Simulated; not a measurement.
# Al4Lu2Ge4, PBE: a self-consistent calculation at fixed positions

Program: an electronic-structure code (development build), plane waves with its own PAW datasets. The cell is disordered. It was generated, and needn't be a real material.

## Input

Lengths are in Å, energies in eV and positions fractional. Keys for the starting density, mixing and convergence are left out.

```yaml
crystal:
  lattice:
    - [4.924216, 2.002257, 0.82394]
    - [-4.816476, 4.666871, 0.615555]
    - [0.537252, -0.614305, 6.582453]
  atoms:
    - { symbol: Al, position: [0.322977, 0.179641, 0.589511] }
    - { symbol: Al, position: [0.69557, 0.987613, 0.68967] }
    - { symbol: Al, position: [0.341644, 0.578533, 0.847094] }
    - { symbol: Al, position: [0.843321, 0.581602, 0.133767] }
    - { symbol: Lu, position: [0.426236, 0.791523, 0.252348] }
    - { symbol: Lu, position: [0.866948, 0.527753, 0.638836] }
    - { symbol: Ge, position: [0.2037, 0.912303, 0.903469] }
    - { symbol: Ge, position: [0.900135, 0.235648, 0.977977] }
    - { symbol: Ge, position: [0.385332, 0.284326, 0.069749] }
    - { symbol: Ge, position: [0.004242, 0.995949, 0.330996] }
kpoints:
  mp_grid: { grid: [4, 3, 3], shift: [0.0, 0.5, 0.5] }
magnetization:
  spin_polarized: false
scf:
  occupations: { method: fermi_dirac }
  lower_state_search: "off"
hamiltonian:
  pseudopotentials: { kind: paw }
  xc: pbe
basis:
  ecutwfc: 420
```

## Result

- Free energy: -48793.8325 eV per cell, -4879.3833 eV per atom (its zero depends on the PAW datasets)
- Energy extrapolated to zero smearing: -48793.7285 eV per cell
- Valence electrons: 118
- k-points at the start of the run: 19
- Spin: not polarised

Electrons near each atom are the smooth valence density's integral over a sphere (radii in Å: Al 1.40, Lu 1.40, Ge 1.40). The spheres may overlap, only waves up to 11 Å⁻¹ are summed, and the values aren't ionic charges.

| Atom | Electrons |
|---|---|
| Al 1 | 1.96 |
| Al 2 | 2.05 |
| Al 3 | 2.19 |
| Al 4 | 2.09 |
| Lu 5 | 22.80 |
| Lu 6 | 22.79 |
| Ge 7 | 13.10 |
| Ge 8 | 12.97 |
| Ge 9 | 12.97 |
| Ge 10 | 12.96 |

Long-wave Fourier components of the smooth valence density, as its integral over the cell times exp(-iG·r), in electrons:

| h k l | d, Å | Re | Im |
|---|---|---|---|
| 0 0 1 | 6.503 | 13.6 | -9.50 |
| 0 1 0 | 6.215 | 4.80 | 7.90 |
| 1 0 0 | 4.875 | 10.0 | -6.23 |
| 1 -1 0 | 4.844 | -12.3 | -10.7 |
| 0 1 1 | 4.601 | 22.9 | -40.2 |
| 0 1 -1 | 4.393 | 0.37 | 5.05 |
| 1 0 1 | 4.325 | -26.7 | 5.44 |
| 1 -1 1 | 4.215 | 28.0 | -4.95 |
| 1 -1 -1 | 3.621 | -24.8 | 15.7 |
| 1 0 -1 | 3.580 | 7.78 | -38.9 |
| 1 1 0 | 3.273 | 8.10 | -33.4 |
| 0 0 2 | 3.251 | -7.22 | -5.08 |
| 1 -2 0 | 3.246 | 14.8 | 29.3 |
| 1 1 1 | 3.125 | 11.3 | -13.4 |

This state isn't known to be the ground state.
